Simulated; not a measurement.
# Sr4Si4N8, a composed functional: a self-consistent calculation at fixed positions

Program: an electronic-structure code (development build), plane waves with its own PAW datasets. The cell is a known structure type with other elements put in, at an estimated volume, with no exact symmetry. It was generated, and needn't be a real material.

## Input

Lengths are in Å, energies in eV and positions fractional. Keys for the starting density, mixing and convergence are left out.

```yaml
crystal:
  lattice:
    - [5.93085621, -0.0259213, 0.0110864]
    - [-0.03159388, 7.23093659, -0.01175092]
    - [-2.16598476, 0.00137334, 5.00000007]
  atoms:
    - { symbol: Sr, position: [0.353907, 0.560278, 0.165252] }
    - { symbol: Sr, position: [0.62802, 0.107019, 0.299205] }
    - { symbol: Sr, position: [0.638311, 0.402205, 0.810577] }
    - { symbol: Sr, position: [0.316283, 0.93621, 0.648922] }
    - { symbol: Si, position: [0.097793, 0.120402, 0.015294] }
    - { symbol: Si, position: [0.932002, 0.64352, 0.479465] }
    - { symbol: Si, position: [0.922584, 0.838918, 0.951342] }
    - { symbol: Si, position: [0.098361, 0.359058, 0.548321] }
    - { symbol: "N", position: [0.24978, 0.602174, 0.573652] }
    - { symbol: "N", position: [0.751989, 0.074538, 0.923307] }
    - { symbol: "N", position: [0.790935, 0.403634, 0.381888] }
    - { symbol: "N", position: [0.212897, 0.902982, 0.108816] }
    - { symbol: "N", position: [0.231191, 0.232647, 0.364661] }
    - { symbol: "N", position: [0.826372, 0.733709, 0.120921] }
    - { symbol: "N", position: [0.793295, 0.791387, 0.617198] }
    - { symbol: "N", position: [0.260454, 0.262983, 0.894721] }
kpoints:
  mp_grid: { grid: [4, 3, 4], shift: [0.0, 0.5, 0.5] }
magnetization:
  spin_polarized: false
scf:
  occupations: { method: fermi_dirac }
  lower_state_search: "off"
hamiltonian:
  pseudopotentials: { kind: paw }
  xc: { exchange: r2scan, correlation: pbe }
basis:
  ecutwfc: 500
```

## Result

- Free energy: -19871.3348 eV per cell, -1241.9584 eV per atom (its zero depends on the PAW datasets)
- Energy extrapolated to zero smearing: -19871.3348 eV per cell
- Valence electrons: 96
- k-points at the start of the run: 24
- Spin: not polarised

Electrons near each atom are the smooth valence density's integral over a sphere (radii in Å: Sr 1.40, Si 1.40, N 1.02). The spheres may overlap, only waves up to 11 Å⁻¹ are summed, and the values aren't ionic charges.

| Atom | Electrons |
|---|---|
| Sr 1 | 8.11 |
| Sr 2 | 8.22 |
| Sr 3 | 8.13 |
| Sr 4 | 8.14 |
| Si 5 | 5.34 |
| Si 6 | 5.24 |
| Si 7 | 6.85 |
| Si 8 | 5.24 |
| N 9 | 5.07 |
| N 10 | 4.98 |
| N 11 | 5.15 |
| N 12 | 5.30 |
| N 13 | 5.08 |
| N 14 | 5.29 |
| N 15 | 5.19 |
| N 16 | 5.15 |

Long-wave Fourier components of the smooth valence density, as the integral over the cell of the density times exp(-iG·r), in electrons:

| h k l | d, Å | Re | Im |
|---|---|---|---|
| 0 1 0 | 7.231 | 1.05 | -2.54 |
| 1 0 0 | 5.446 | -3.00 | -3.00 |
| 0 0 1 | 5.004 | 0.59 | -2.32 |
| 1 0 -1 | 4.735 | -0.22 | 2.29 |
| 1 -1 0 | 4.370 | 1.52 | -6.44 |
| 1 1 0 | 4.331 | 0.97 | 6.07 |
| 0 1 -1 | 4.121 | 5.97 | -2.08 |
| 0 1 1 | 4.109 | 3.76 | 0.10 |
| 1 -1 -1 | 3.970 | 5.85 | -2.45 |
| 1 1 -1 | 3.952 | 3.65 | 2.99 |
| 0 2 0 | 3.615 | 0.71 | 1.24 |
| 1 0 1 | 3.120 | -0.77 | 0.83 |
| 1 -2 0 | 3.025 | -6.63 | -4.59 |
| 1 2 0 | 2.999 | -9.10 | 0.51 |

This state isn't known to be the ground state.
